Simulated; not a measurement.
# S8Au2P2, PBE: a self-consistent calculation at fixed positions

Program: an electronic-structure code (development build), plane waves with its own PAW datasets. The cell is disordered. It was generated, and needn't be a real material.

## Input

Lengths are in Å, energies in eV and positions fractional. Keys for the starting density, mixing and convergence are left out.

```yaml
crystal:
  lattice:
    - [8.023999, 0.107581, -0.390349]
    - [1.048535, 6.785278, 0.387471]
    - [-0.975024, -0.640143, 6.307626]
  atoms:
    - { symbol: S, position: [0.376172, 0.894477, 0.206229] }
    - { symbol: S, position: [0.853664, 0.988383, 0.572235] }
    - { symbol: S, position: [0.126073, 0.659089, 0.303687] }
    - { symbol: S, position: [0.903344, 0.664532, 0.87546] }
    - { symbol: S, position: [0.404334, 0.31039, 0.327173] }
    - { symbol: S, position: [0.216185, 0.76995, 0.764372] }
    - { symbol: Au, position: [0.119164, 0.226736, 0.917166] }
    - { symbol: Au, position: [0.496749, 0.047265, 0.743499] }
    - { symbol: S, position: [0.582208, 0.580424, 0.985008] }
    - { symbol: S, position: [0.935622, 0.378311, 0.453359] }
    - { symbol: P, position: [0.605184, 0.620534, 0.524974] }
    - { symbol: P, position: [0.826619, 0.076458, 0.115959] }
kpoints:
  mp_grid: { grid: [3, 3, 3], shift: [0.0, 0.5, 0.5] }
magnetization:
  spin_polarized: false
scf:
  occupations: { method: fermi_dirac }
  lower_state_search: "off"
hamiltonian:
  pseudopotentials: { kind: paw }
  xc: pbe
basis:
  ecutwfc: 420
```

## Result

- Free energy: -35009.8473 eV per cell, -2917.4873 eV per atom (its zero depends on the PAW datasets)
- Energy extrapolated to zero smearing: -35009.6645 eV per cell
- Valence electrons: 96
- k-points at the start of the run: 14
- Spin: not polarised

Electrons near each atom are the smooth valence density's integral over a sphere (radii in Å: S 1.32, Au 1.40, P 1.39). The spheres may overlap, only waves up to 11 Å⁻¹ are summed, and the values aren't ionic charges.

| Atom | Electrons |
|---|---|
| S 1 | 4.78 |
| S 2 | 4.77 |
| S 3 | 4.73 |
| S 4 | 4.78 |
| S 5 | 4.78 |
| S 6 | 4.75 |
| Au 7 | 17.44 |
| Au 8 | 17.45 |
| S 9 | 4.77 |
| S 10 | 4.79 |
| P 11 | 3.61 |
| P 12 | 3.62 |

Long-wave Fourier components of the smooth valence density, as its integral over the cell times exp(-iG·r), in electrons:

| h k l | d, Å | Re | Im |
|---|---|---|---|
| 1 0 0 | 7.778 | -1.57 | -9.71 |
| 0 1 0 | 6.781 | 13.9 | -9.78 |
| 0 0 1 | 6.280 | 10.1 | 19.0 |
| 1 1 0 | 5.549 | -18.5 | -7.97 |
| 1 0 -1 | 5.425 | 6.47 | -4.13 |
| 1 -1 0 | 4.763 | -4.88 | 3.56 |
| 0 1 -1 | 4.689 | -3.29 | -22.6 |
| 1 1 -1 | 4.550 | -9.35 | 4.01 |
| 0 1 1 | 4.530 | 7.17 | 7.86 |
| 1 0 1 | 4.481 | 7.05 | -13.5 |
| 1 -1 -1 | 3.979 | 9.36 | 8.58 |
| 2 0 0 | 3.889 | 16.9 | -5.68 |
| 1 1 1 | 3.853 | -2.82 | -27.4 |
| 2 0 -1 | 3.635 | -10.1 | -24.3 |

This state isn't known to be the ground state.
